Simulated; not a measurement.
# FeHgF3, LDA: a self-consistent calculation at fixed positions

Program: an electronic-structure code (development build), plane waves with its own PAW datasets. The cell is a known structure type with other elements put in, then strained and with its atoms displaced. It was generated, and needn't be a real material.

## Input

Lengths are in Å, energies in eV and positions fractional. Keys for the starting density, mixing and convergence are left out.

```yaml
crystal:
  lattice:
    - [4.157346, -0.053847, -0.034063]
    - [-0.053847, 4.131718, -0.044406]
    - [-0.034063, -0.044406, 3.998499]
  atoms:
    - { symbol: Fe, position: [0.520422, 0.494796, 0.483932] }
    - { symbol: Hg, position: [0.014154, 0.982106, 0.989978] }
    - { symbol: F, position: [0.49457, 0.504374, 0.992257] }
    - { symbol: F, position: [0.96956, 0.494234, 0.478046] }
    - { symbol: F, position: [0.51632, 0.999264, 0.507102] }
kpoints:
  mp_grid: { grid: [4, 4, 5], shift: [0.0, 0.0, 0.5] }
magnetization:
  spin_polarized: false
scf:
  occupations: { method: fermi_dirac }
  lower_state_search: "off"
hamiltonian:
  pseudopotentials: { kind: paw }
  xc: lda
basis:
  ecutwfc: 420
```

## Result

- Free energy: -20320.4852 eV per cell, -4064.0970 eV per atom (its zero depends on the PAW datasets)
- Energy extrapolated to zero smearing: -20320.3328 eV per cell
- Valence electrons: 57
- k-points at the start of the run: 42
- Spin: not polarised

Electrons near each atom are the smooth valence density's integral over a sphere (radii in Å: Fe 1.40, Hg 1.40, F 0.96). The spheres may overlap, only waves up to 11 Å⁻¹ are summed, and the values aren't ionic charges.

| Atom | Electrons |
|---|---|
| Fe 1 | 15.74 |
| Hg 2 | 18.37 |
| F 3 | 6.64 |
| F 4 | 6.63 |
| F 5 | 6.61 |

Long-wave Fourier components of the smooth valence density, as its integral over the cell times exp(-iG·r), in electrons:

| h k l | d, Å | Re | Im |
|---|---|---|---|
| 1 0 0 | 4.156 | -3.77 | 1.90 |
| 0 1 0 | 4.130 | -3.80 | 1.27 |
| 0 0 1 | 3.997 | -3.68 | -0.61 |
| 1 -1 0 | 2.969 | 17.9 | -4.23 |
| 1 0 -1 | 2.906 | 17.5 | -4.91 |
| 0 1 -1 | 2.905 | 17.9 | -0.55 |
| 1 1 0 | 2.892 | 18.0 | -1.44 |
| 1 0 1 | 2.857 | 17.9 | -3.55 |
| 0 1 1 | 2.841 | 17.3 | 4.55 |
| 1 -1 1 | 2.388 | 13.8 | 0.39 |
| 1 -1 -1 | 2.379 | 14.1 | -0.18 |
| 1 1 -1 | 2.374 | 14.2 | 1.52 |
| 1 1 1 | 2.313 | 13.2 | 2.02 |
| 2 0 0 | 2.078 | 28.5 | -2.70 |

This state isn't known to be the ground state.
